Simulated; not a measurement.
# Ir3Sn3, PBE: a self-consistent calculation at fixed positions

Program: an electronic-structure code (development build), plane waves with its own PAW datasets. The cell is a known structure type with other elements put in, then strained and with its atoms displaced. It was generated, and needn't be a real material.

## Input

Lengths are in Å, energies in eV and positions fractional. Keys for the starting density, mixing and convergence are left out.

```yaml
crystal:
  lattice:
    - [4.542194, -0.058337, 0.046703]
    - [-2.321618, 4.028235, 0.015407]
    - [0.044645, 0.042783, 4.491034]
  atoms:
    - { symbol: Ir, position: [0.466695, 0.981984, 0.001082] }
    - { symbol: Ir, position: [0.499967, 0.517949, 0.9947] }
    - { symbol: Ir, position: [0.004128, 0.503263, 0.995202] }
    - { symbol: Sn, position: [0.328994, 0.66062, 0.511972] }
    - { symbol: Sn, position: [0.655152, 0.314068, 0.492272] }
    - { symbol: Sn, position: [0.988731, 0.011255, 0.984289] }
kpoints:
  mp_grid: { grid: [5, 5, 4], shift: [0.5, 0.5, 0.5] }
magnetization:
  spin_polarized: false
scf:
  occupations: { method: fermi_dirac }
  lower_state_search: "off"
hamiltonian:
  pseudopotentials: { kind: paw }
  xc: pbe
basis:
  ecutwfc: 420
```

## Result

- Free energy: -53856.4712 eV per cell, -8976.0785 eV per atom (its zero depends on the PAW datasets)
- Energy extrapolated to zero smearing: -53856.4010 eV per cell
- Valence electrons: 93
- k-points at the start of the run: 50
- Spin: not polarised

Electrons near each atom are the smooth valence density's integral over a sphere (radii in Å: Ir 1.40, Sn 1.40). The spheres may overlap, only waves up to 11 Å⁻¹ are summed, and the values aren't ionic charges.

| Atom | Electrons |
|---|---|
| Ir 1 | 18.14 |
| Ir 2 | 18.08 |
| Ir 3 | 18.18 |
| Sn 4 | 13.18 |
| Sn 5 | 13.03 |
| Sn 6 | 14.18 |

Long-wave Fourier components of the smooth valence density, as its integral over the cell times exp(-iG·r), in electrons:

| h k l | d, Å | Re | Im |
|---|---|---|---|
| 0 0 1 | 4.490 | 29.2 | 2.09 |
| 0 1 0 | 3.998 | -11.8 | 1.63 |
| 1 -1 0 | 3.993 | -13.0 | 2.00 |
| 1 0 0 | 3.905 | -12.5 | -2.70 |
| 0 1 1 | 3.015 | 4.76 | 2.44 |
| 1 -1 1 | 2.996 | 5.38 | 1.95 |
| 1 0 1 | 2.987 | 7.51 | -0.60 |
| 1 -1 -1 | 2.971 | 7.40 | 0.34 |
| 0 1 -1 | 2.957 | 6.42 | 2.56 |
| 1 0 -1 | 2.908 | 5.82 | -2.07 |
| 1 -2 0 | 2.325 | 11.3 | -1.54 |
| 1 1 0 | 2.273 | 11.3 | -1.21 |
| 2 -1 0 | 2.270 | 10.7 | 3.13 |
| 0 0 2 | 2.245 | 38.8 | 1.70 |

This state isn't known to be the ground state.
